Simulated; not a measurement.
# SnRhMn, a composed functional: a self-consistent calculation at fixed positions

Program: an electronic-structure code (development build), plane waves with its own PAW datasets. The cell is a known structure type with other elements put in, at an estimated volume. It was generated, and needn't be a real material.

## Input

Lengths are in Å, energies in eV and positions fractional. Keys for the starting density, mixing and convergence are left out.

```yaml
crystal:
  lattice:
    - [0.0, 2.995559, 2.995559]
    - [2.995559, 0.0, 2.995559]
    - [2.995559, 2.995559, 0.0]
  atoms:
    - { symbol: Sn, position: [0.0, 0.0, 0.0] }
    - { symbol: Rh, position: [0.25, 0.25, 0.25] }
    - { symbol: Mn, position: [0.5, 0.5, 0.5] }
kpoints:
  mp_grid: { grid: [3, 3, 3], shift: [0, 0, 0] }
magnetization:
  spin_polarized: false
scf:
  occupations: { method: fermi_dirac, width: 0.0905 }
hamiltonian:
  pseudopotentials: { kind: paw }
  xc:
    exchange: pbe
    correlation: pbe
    exx: { coeff: 0.19, omega: 0.28 }
basis:
  ecutwfc: 420
```

## Result

The hybrid ran on the mesh above. Its free energy and density were then corrected to a 5×5×5 mesh, by adding the change that a PBE run showed between the two meshes.

- Free energy: -16327.5713 eV per cell, -5442.5238 eV per atom (its zero depends on the PAW datasets)
- Valence electrons: 46
- k-points at the start of the run: 4
- Spin: not polarised

Electrons near each atom are the smooth valence density's integral over a sphere (radii in Å: Sn 1.40, Rh 1.40, Mn 1.40). The spheres may overlap, only waves up to 11 Å⁻¹ are summed, and the values aren't ionic charges.

| Atom | Electrons |
|---|---|
| Sn 1 | 12.46 |
| Rh 2 | 16.61 |
| Mn 3 | 14.38 |

Long-wave Fourier components of the smooth valence density, as the integral over the cell of the density times exp(-iG·r), in electrons:

| h k l | d, Å | Re | Im |
|---|---|---|---|
| 0 1 0 | 3.459 | -2.13 | -11.9 |
| 1 0 0 | 3.459 | -2.13 | -11.9 |
| 0 0 1 | 3.459 | -2.13 | -11.9 |
| 1 1 1 | 3.459 | -2.13 | 11.9 |
| 0 1 1 | 2.996 | 7.76 | 0.00 |
| 1 0 1 | 2.996 | 7.76 | 0.00 |
| 1 1 0 | 2.996 | 7.76 | 0.00 |
| 0 1 -1 | 2.118 | 20.7 | 0.00 |
| 1 0 -1 | 2.118 | 20.7 | 0.00 |
| 1 -1 0 | 2.118 | 20.7 | 0.00 |
| 1 1 2 | 2.118 | 20.7 | 0.00 |
| 1 2 1 | 2.118 | 20.7 | 0.00 |
| 2 1 1 | 2.118 | 20.7 | 0.00 |
| 1 -1 1 | 1.806 | -2.18 | -5.50 |

This state isn't known to be the ground state. Spin polarisation was switched off, and a magnetic state may lie much lower.
